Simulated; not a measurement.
# Br2O2H2, revPBE: a self-consistent calculation at fixed positions

Program: an electronic-structure code (development build), plane waves with its own PAW datasets. The cell is a known structure type with other elements put in, at an estimated volume. It was generated, and needn't be a real material.

## Input

Lengths are in Å, energies in eV and positions fractional. Keys for the starting density, mixing and convergence are left out.

```yaml
crystal:
  lattice:
    - [3.271749, 0.0, 0.0]
    - [0.0, 3.643847, 0.0]
    - [0.0, 0.0, 8.01696]
  atoms:
    - { symbol: Br, position: [0.25, 0.25, 0.16758] }
    - { symbol: Br, position: [0.75, 0.75, 0.83242] }
    - { symbol: O, position: [0.75, 0.75, 0.4679] }
    - { symbol: O, position: [0.25, 0.25, 0.5321] }
    - { symbol: H, position: [0.75, 0.25, 0.39341] }
    - { symbol: H, position: [0.25, 0.75, 0.60659] }
kpoints:
  mp_grid: { grid: [6, 5, 3], shift: [0.5, 0.0, 0.0] }
magnetization:
  spin_polarized: false
scf:
  occupations: { method: fermi_dirac }
  lower_state_search: "off"
hamiltonian:
  pseudopotentials: { kind: paw }
  xc: revpbe
basis:
  ecutwfc: 420
```

## Result

- Free energy: -6732.2886 eV per cell, -1122.0481 eV per atom (its zero depends on the PAW datasets)
- Energy extrapolated to zero smearing: -6732.1331 eV per cell
- Valence electrons: 28
- k-points at the start of the run: 18
- Spin: not polarised

Electrons near each atom are the smooth valence density's integral over a sphere (radii in Å: Br 1.40, O 0.95, H 0.66). The spheres may overlap, only waves up to 11 Å⁻¹ are summed, and the values aren't ionic charges.

| Atom | Electrons |
|---|---|
| Br 1 | 5.75 |
| Br 2 | 5.75 |
| O 3 | 5.18 |
| O 4 | 5.18 |
| H 5 | 0.34 |
| H 6 | 0.34 |

Long-wave Fourier components of the smooth valence density, as its integral over the cell times exp(-iG·r), in electrons:

| h k l | d, Å | Re | Im |
|---|---|---|---|
| 0 0 1 | 8.017 | -6.57 | 0.00 |
| 0 0 2 | 4.008 | 5.20 | 0.00 |
| 0 1 1 | 3.317 | -4.40 | 0.00 |
| 0 1 -1 | 3.317 | 4.40 | 0.00 |
| 1 0 1 | 3.029 | -2.66 | 0.00 |
| 1 0 -1 | 3.029 | 2.66 | 0.00 |
| 0 1 2 | 2.696 | -6.07 | 0.00 |
| 0 1 -2 | 2.696 | 6.07 | 0.00 |
| 0 0 3 | 2.672 | -10.4 | 0.00 |
| 1 0 2 | 2.535 | -6.95 | 0.00 |
| 1 0 -2 | 2.535 | 6.95 | 0.00 |
| 1 1 0 | 2.434 | -9.96 | 0.00 |
| 1 -1 0 | 2.434 | 9.96 | 0.00 |
| 1 1 1 | 2.329 | 4.85 | 0.00 |

This state isn't known to be the ground state.
